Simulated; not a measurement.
# Ag6Se4Rb2, PBE: a self-consistent calculation at fixed positions

Program: an electronic-structure code (development build), plane waves with its own PAW datasets. The cell is strained, with displaced atoms. It was generated, and needn't be a real material.

## Input

Lengths are in Å, energies in eV and positions fractional. Keys for the starting density, mixing and convergence are left out.

```yaml
crystal:
  lattice:
    - [-0.07213, 4.398492, 0.001347]
    - [8.509582, -2.335535, -0.00514]
    - [3.657457, -0.061231, -7.962172]
  atoms:
    - { symbol: Ag, position: [0.068538, 0.100492, 0.602592] }
    - { symbol: Ag, position: [0.922053, 0.869714, 0.428122] }
    - { symbol: Se, position: [0.499269, 0.042878, 0.781972] }
    - { symbol: Se, position: [0.447053, 0.951704, 0.181884] }
    - { symbol: Ag, position: [0.564622, 0.195254, 0.324692] }
    - { symbol: Ag, position: [0.381437, 0.823317, 0.65634] }
    - { symbol: Ag, position: [0.711684, 0.3767, 0.560806] }
    - { symbol: Ag, position: [0.284378, 0.637573, 0.448227] }
    - { symbol: Se, position: [0.241679, 0.402332, 0.272142] }
    - { symbol: Se, position: [0.8674, 0.651281, 0.658025] }
    - { symbol: Rb, position: [0.134149, 0.255869, 0.953236] }
    - { symbol: Rb, position: [0.884481, 0.732601, 0.040803] }
kpoints:
  mp_grid: { grid: [4, 3, 3], shift: [0.0, 0.0, 0.5] }
magnetization:
  spin_polarized: false
scf:
  occupations: { method: fermi_dirac }
  lower_state_search: "off"
hamiltonian:
  pseudopotentials: { kind: paw }
  xc: pbe
basis:
  ecutwfc: 420
```

## Result

- Free energy: -73956.7611 eV per cell, -6163.0634 eV per atom (its zero depends on the PAW datasets)
- Energy extrapolated to zero smearing: -73956.7536 eV per cell
- Valence electrons: 196
- k-points at the start of the run: 19
- Spin: not polarised

Electrons near each atom are the smooth valence density's integral over a sphere (radii in Å: Ag 1.40, Se 1.40, Rb 1.40). The spheres may overlap, only waves up to 11 Å⁻¹ are summed, and the values aren't ionic charges.

| Atom | Electrons |
|---|---|
| Ag 1 | 18.07 |
| Ag 2 | 18.37 |
| Se 3 | 15.11 |
| Se 4 | 14.97 |
| Ag 5 | 17.99 |
| Ag 6 | 18.23 |
| Ag 7 | 17.96 |
| Ag 8 | 18.04 |
| Se 9 | 14.94 |
| Se 10 | 15.57 |
| Rb 11 | 7.46 |
| Rb 12 | 7.47 |

Long-wave Fourier components of the smooth valence density, as its integral over the cell times exp(-iG·r), in electrons:

| h k l | d, Å | Re | Im |
|---|---|---|---|
| 0 0 1 | 7.960 | -67.5 | 1.72 |
| 0 1 0 | 7.696 | 22.8 | 6.73 |
| 0 1 1 | 7.249 | -6.27 | -0.52 |
| 0 1 -1 | 4.647 | 19.7 | -17.6 |
| 0 1 2 | 4.355 | -4.14 | 8.52 |
| 1 -1 0 | 4.261 | -20.6 | -14.9 |
| 0 2 1 | 4.224 | 28.4 | 1.68 |
| 1 0 0 | 4.195 | -12.5 | -11.8 |
| 0 0 2 | 3.980 | -6.57 | -18.1 |
| 1 -1 -1 | 3.952 | -11.9 | 12.6 |
| 1 0 1 | 3.898 | -20.3 | 6.69 |
| 0 2 0 | 3.848 | -8.10 | 3.08 |
| 0 2 2 | 3.625 | -13.0 | -7.29 |
| 1 -1 1 | 3.587 | 12.0 | 3.81 |

This state isn't known to be the ground state.
